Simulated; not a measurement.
# Ca2Cd2O8, BLYP: a self-consistent calculation at fixed positions

Program: an electronic-structure code (development build), plane waves with its own PAW datasets. The cell is a known structure type with other elements put in, at an estimated volume, with no exact symmetry. It was generated, and needn't be a real material.

## Input

Lengths are in Å, energies in eV and positions fractional. Keys for the starting density, mixing and convergence are left out.

```yaml
crystal:
  lattice:
    - [5.22874945, 0.00283046, -0.00190712]
    - [0.00329807, 6.09051574, 0.00665658]
    - [-0.14170524, 0.0056837, 5.26179261]
  atoms:
    - { symbol: Ca, position: [0.990417, 0.166795, 0.248072] }
    - { symbol: Ca, position: [0.007733, 0.815105, 0.745633] }
    - { symbol: Cd, position: [0.49633, 0.306395, 0.760059] }
    - { symbol: Cd, position: [0.496089, 0.697966, 0.241136] }
    - { symbol: O, position: [0.235649, 0.385586, 0.3754] }
    - { symbol: O, position: [0.754954, 0.374523, 0.122059] }
    - { symbol: O, position: [0.760261, 0.625095, 0.618668] }
    - { symbol: O, position: [0.247626, 0.631458, 0.881962] }
    - { symbol: O, position: [0.191744, 0.092619, 0.936922] }
    - { symbol: O, position: [0.78867, 0.091917, 0.535219] }
    - { symbol: O, position: [0.807542, 0.903597, 0.053376] }
    - { symbol: O, position: [0.19046, 0.910396, 0.460043] }
kpoints:
  mp_grid: { grid: [4, 3, 4], shift: [0.5, 0.5, 0.5] }
magnetization:
  spin_polarized: false
scf:
  occupations: { method: fermi_dirac }
  lower_state_search: "off"
hamiltonian:
  pseudopotentials: { kind: paw }
  xc: blyp
basis:
  ecutwfc: 420
```

## Result

- Free energy: -24720.2645 eV per cell, -2060.0220 eV per atom (its zero depends on the PAW datasets)
- Energy extrapolated to zero smearing: -24719.9074 eV per cell
- Valence electrons: 108
- k-points at the start of the run: 24
- Spin: not polarised

Electrons near each atom are the smooth valence density's integral over a sphere (radii in Å: Ca 1.40, Cd 1.40, O 0.95). The spheres may overlap, only waves up to 11 Å⁻¹ are summed, and the values aren't ionic charges.

| Atom | Electrons |
|---|---|
| Ca 1 | 9.98 |
| Ca 2 | 10.26 |
| Cd 3 | 18.48 |
| Cd 4 | 18.49 |
| O 5 | 5.40 |
| O 6 | 5.46 |
| O 7 | 5.45 |
| O 8 | 5.50 |
| O 9 | 5.45 |
| O 10 | 5.44 |
| O 11 | 5.46 |
| O 12 | 5.48 |

Long-wave Fourier components of the smooth valence density, as its integral over the cell times exp(-iG·r), in electrons:

| h k l | d, Å | Re | Im |
|---|---|---|---|
| 0 1 0 | 6.090 | -1.54 | 1.07 |
| 0 0 1 | 5.262 | 1.58 | -0.09 |
| 1 0 0 | 5.227 | -9.87 | -0.48 |
| 0 1 1 | 3.986 | 9.35 | -0.78 |
| 0 1 -1 | 3.977 | -11.1 | 0.33 |
| 1 1 0 | 3.969 | 22.4 | 0.93 |
| 1 -1 0 | 3.964 | 20.4 | 0.04 |
| 1 0 -1 | 3.760 | -3.69 | -0.15 |
| 1 0 1 | 3.659 | -0.12 | -0.60 |
| 1 -1 -1 | 3.200 | -37.0 | -0.48 |
| 1 1 -1 | 3.198 | 36.3 | 0.53 |
| 1 1 1 | 3.139 | -33.2 | -1.57 |
| 1 -1 1 | 3.133 | 37.9 | 0.85 |
| 0 2 0 | 3.045 | -20.6 | -0.20 |

This state isn't known to be the ground state.
